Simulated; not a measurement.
# Br4Be2, PBE: a self-consistent calculation at fixed positions

Program: an electronic-structure code (development build), plane waves with its own PAW datasets. The cell is a known structure type with other elements put in, at an estimated volume. It was generated, and needn't be a real material.

## Input

Lengths are in Å, energies in eV and positions fractional. Keys for the starting density, mixing and convergence are left out.

```yaml
crystal:
  lattice:
    - [0.0, 0.0, 5.41227]
    - [5.472326, 0.0, 0.0]
    - [2.736163, 5.077303, -2.706135]
  atoms:
    - { symbol: Br, position: [0.11171, 0.09529, 0.22342] }
    - { symbol: Br, position: [0.88829, 0.90471, 0.77658] }
    - { symbol: Br, position: [0.38829, 0.31871, 0.77658] }
    - { symbol: Br, position: [0.61171, 0.68129, 0.22342] }
    - { symbol: Be, position: [0.25, 0.0, 0.0] }
    - { symbol: Be, position: [0.75, 0.0, 0.0] }
kpoints:
  mp_grid: { grid: [4, 4, 4], shift: [0.0, 0.0, 0.0] }
magnetization:
  spin_polarized: false
scf:
  occupations: { method: fermi_dirac }
  lower_state_search: "off"
hamiltonian:
  pseudopotentials: { kind: paw }
  xc: pbe
basis:
  ecutwfc: 420
```

## Result

- Free energy: -11323.9764 eV per cell, -1887.3294 eV per atom (its zero depends on the PAW datasets)
- Energy extrapolated to zero smearing: -11323.9764 eV per cell
- Valence electrons: 32
- k-points at the start of the run: 18
- Spin: not polarised

Electrons near each atom are the smooth valence density's integral over a sphere (radii in Å: Br 1.40, Be 1.31). The spheres may overlap, only waves up to 11 Å⁻¹ are summed, and the values aren't ionic charges.

| Atom | Electrons |
|---|---|
| Br 1 | 6.25 |
| Br 2 | 6.25 |
| Br 3 | 6.25 |
| Br 4 | 6.25 |
| Be 5 | 2.67 |
| Be 6 | 2.67 |

Long-wave Fourier components of the smooth valence density, as its integral over the cell times exp(-iG·r), in electrons:

| h k l | d, Å | Re | Im |
|---|---|---|---|
| 0 0 1 | 5.077 | 5.92 | 0.00 |
| 0 1 0 | 4.817 | 6.36 | 0.00 |
| 0 1 1 | 4.817 | 6.36 | 0.00 |
| 1 1 1 | 3.067 | -11.3 | 0.00 |
| 1 1 -1 | 3.067 | 11.3 | 0.00 |
| 1 -1 0 | 3.067 | 11.3 | 0.00 |
| 1 -1 -2 | 3.067 | -11.3 | 0.00 |
| 0 1 2 | 2.879 | -0.60 | 0.00 |
| 0 1 -1 | 2.879 | -0.60 | 0.00 |
| 0 2 1 | 2.736 | -7.07 | 0.00 |
| 2 0 -1 | 2.706 | 8.63 | 0.00 |
| 0 0 2 | 2.539 | -6.60 | 0.00 |
| 0 2 0 | 2.409 | -0.55 | 0.00 |
| 0 2 2 | 2.409 | -0.55 | 0.00 |

This state isn't known to be the ground state.
